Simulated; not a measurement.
# H6Cs2Be2, HSE06: a self-consistent calculation at fixed positions

Program: an electronic-structure code (development build), plane waves with its own PAW datasets. The cell is strained, with displaced atoms. It was generated, and needn't be a real material.

## Input

Lengths are in Å, energies in eV and positions fractional. Keys for the starting density, mixing and convergence are left out.

```yaml
crystal:
  lattice:
    - [5.206428, 0.028333, 0.008952]
    - [0.032997, 6.052899, 0.03377]
    - [-2.459265, 0.029, 7.472245]
  atoms:
    - { symbol: H, position: [0.898617, 0.245368, 0.636652] }
    - { symbol: H, position: [0.091938, 0.751336, 0.361468] }
    - { symbol: Cs, position: [0.185442, 0.750282, 0.769958] }
    - { symbol: Cs, position: [0.814056, 0.247194, 0.230975] }
    - { symbol: H, position: [0.693806, 0.451847, 0.825265] }
    - { symbol: H, position: [0.299604, 0.950437, 0.17104] }
    - { symbol: H, position: [0.305812, 0.550915, 0.177106] }
    - { symbol: H, position: [0.699709, 0.048785, 0.830264] }
    - { symbol: Be, position: [0.758021, 0.250475, 0.762938] }
    - { symbol: Be, position: [0.236481, 0.753709, 0.236032] }
kpoints:
  mp_grid: { grid: [2, 2, 2], shift: [0, 0, 0] }
magnetization:
  spin_polarized: false
scf:
  occupations: { method: fermi_dirac }
hamiltonian:
  pseudopotentials: { kind: paw }
  xc: hse06
basis:
  ecutwfc: 420
```

## Result

The hybrid ran on the mesh above. Its free energy and density were then corrected to a 4×3×3 mesh, by adding the change that a PBE run showed between the two meshes.

- Free energy: -11633.9453 eV per cell, -1163.3945 eV per atom (its zero depends on the PAW datasets)
- Valence electrons: 28
- k-points at the start of the run: 8
- Spin: not polarised

Electrons near each atom are the smooth valence density's integral over a sphere (radii in Å: H 0.66, Cs 1.40, Be 1.31). The spheres may overlap, only waves up to 11 Å⁻¹ are summed, and the values aren't ionic charges.

| Atom | Electrons |
|---|---|
| H 1 | 0.70 |
| H 2 | 0.70 |
| Cs 3 | 6.68 |
| Cs 4 | 6.68 |
| H 5 | 0.70 |
| H 6 | 0.71 |
| H 7 | 0.70 |
| H 8 | 0.70 |
| Be 9 | 2.26 |
| Be 10 | 2.27 |

Long-wave Fourier components of the smooth valence density, as its integral over the cell times exp(-iG·r), in electrons:

| h k l | d, Å | Re | Im |
|---|---|---|---|
| 0 0 1 | 7.476 | 2.65 | -0.03 |
| 0 1 0 | 6.052 | 0.19 | 0.03 |
| 1 0 0 | 4.948 | 5.06 | 0.06 |
| 1 0 -1 | 4.884 | -4.92 | 0.00 |
| 0 1 1 | 4.730 | -6.05 | -0.05 |
| 0 1 -1 | 4.678 | 6.09 | 0.15 |
| 1 1 0 | 3.857 | 12.4 | 0.12 |
| 1 1 -1 | 3.813 | 3.39 | 0.01 |
| 1 -1 0 | 3.805 | -11.9 | -0.02 |
| 1 -1 -1 | 3.789 | -3.47 | 0.02 |
| 0 0 2 | 3.738 | -12.6 | 0.06 |
| 1 0 1 | 3.638 | 0.73 | -0.10 |
| 1 0 -2 | 3.563 | -2.52 | -0.01 |
| 0 1 2 | 3.196 | -2.21 | -0.08 |

This state isn't known to be the ground state.
